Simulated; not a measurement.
# Dy4Ge4Al2, a composed functional: a self-consistent calculation at fixed positions

Program: an electronic-structure code (development build), plane waves with its own PAW datasets. The cell matches entry 2208444 of the Crystallography Open Database, at 1.047 times its volume per atom.

## Input

Lengths are in Å, energies in eV and positions fractional. Keys for the starting density, mixing and convergence are left out.

```yaml
crystal:
  lattice:
    - [7.12737701, 0.0, 0.0]
    - [0.0, 7.12737701, 0.0]
    - [0.0, 0.0, 4.35725527]
  atoms:
    - { symbol: Dy, position: [0.17662, 0.67662, 0.5] }
    - { symbol: Dy, position: [0.32338, 0.17662, 0.5] }
    - { symbol: Dy, position: [0.82338, 0.32338, 0.5] }
    - { symbol: Dy, position: [0.67662, 0.82338, 0.5] }
    - { symbol: Ge, position: [0.6275, 0.1275, 0.0] }
    - { symbol: Ge, position: [0.8725, 0.6275, 0.0] }
    - { symbol: Ge, position: [0.3725, 0.8725, 0.0] }
    - { symbol: Ge, position: [0.1275, 0.3725, 0.0] }
    - { symbol: Al, position: [0.0, 0.0, 0.0] }
    - { symbol: Al, position: [0.5, 0.5, 0.0] }
kpoints:
  mp_grid: { grid: [3, 3, 4], shift: [0.0, 0.0, 0.5] }
magnetization:
  spin_polarized: false
scf:
  occupations: { method: fermi_dirac, width: 0.0377 }
  lower_state_search: "off"
hamiltonian:
  pseudopotentials: { kind: paw }
  xc:
    exchange: { pbe: { weight: 1.0, kappa: 0.681, mu: 0.1371 } }
    correlation: pbe
basis:
  ecutwfc: 420
```

## Result

- Free energy: -60054.5004 eV per cell, -6005.4500 eV per atom (its zero depends on the PAW datasets)
- Energy extrapolated to zero smearing: -60054.0776 eV per cell
- Valence electrons: 142
- k-points at the start of the run: 6
- Spin: not polarised

Electrons near each atom are the smooth valence density's integral over a sphere (radii in Å: Dy 1.40, Ge 1.40, Al 1.40). The spheres may overlap, only waves up to 11 Å⁻¹ are summed, and the values aren't ionic charges.

| Atom | Electrons |
|---|---|
| Dy 1 | 17.92 |
| Dy 2 | 17.92 |
| Dy 3 | 17.92 |
| Dy 4 | 17.92 |
| Ge 5 | 13.05 |
| Ge 6 | 13.05 |
| Ge 7 | 13.05 |
| Ge 8 | 13.05 |
| Al 9 | 1.81 |
| Al 10 | 1.81 |

Long-wave Fourier components of the smooth valence density, as the integral over the cell of the density times exp(-iG·r), in electrons:

| h k l | d, Å | Re | Im |
|---|---|---|---|
| 1 1 0 | 5.040 | -33.1 | 0.00 |
| 1 -1 0 | 5.040 | -33.1 | 0.00 |
| 0 0 1 | 4.357 | -13.9 | 0.00 |
| 0 2 0 | 3.564 | -33.7 | 0.00 |
| 2 0 0 | 3.564 | -33.7 | 0.00 |
| 1 1 1 | 3.296 | -7.70 | 0.00 |
| 1 1 -1 | 3.296 | -7.70 | 0.00 |
| 1 -1 1 | 3.296 | -7.70 | 0.00 |
| 1 -1 -1 | 3.296 | -7.70 | 0.00 |
| 1 2 0 | 3.188 | -8.72 | 0.00 |
| 1 -2 0 | 3.188 | 8.72 | 0.00 |
| 2 1 0 | 3.188 | 8.72 | 0.00 |
| 2 -1 0 | 3.188 | -8.72 | 0.00 |
| 0 2 1 | 2.759 | 28.0 | 0.00 |

This state isn't known to be the ground state. Spin polarisation was switched off, and a magnetic state may lie much lower.
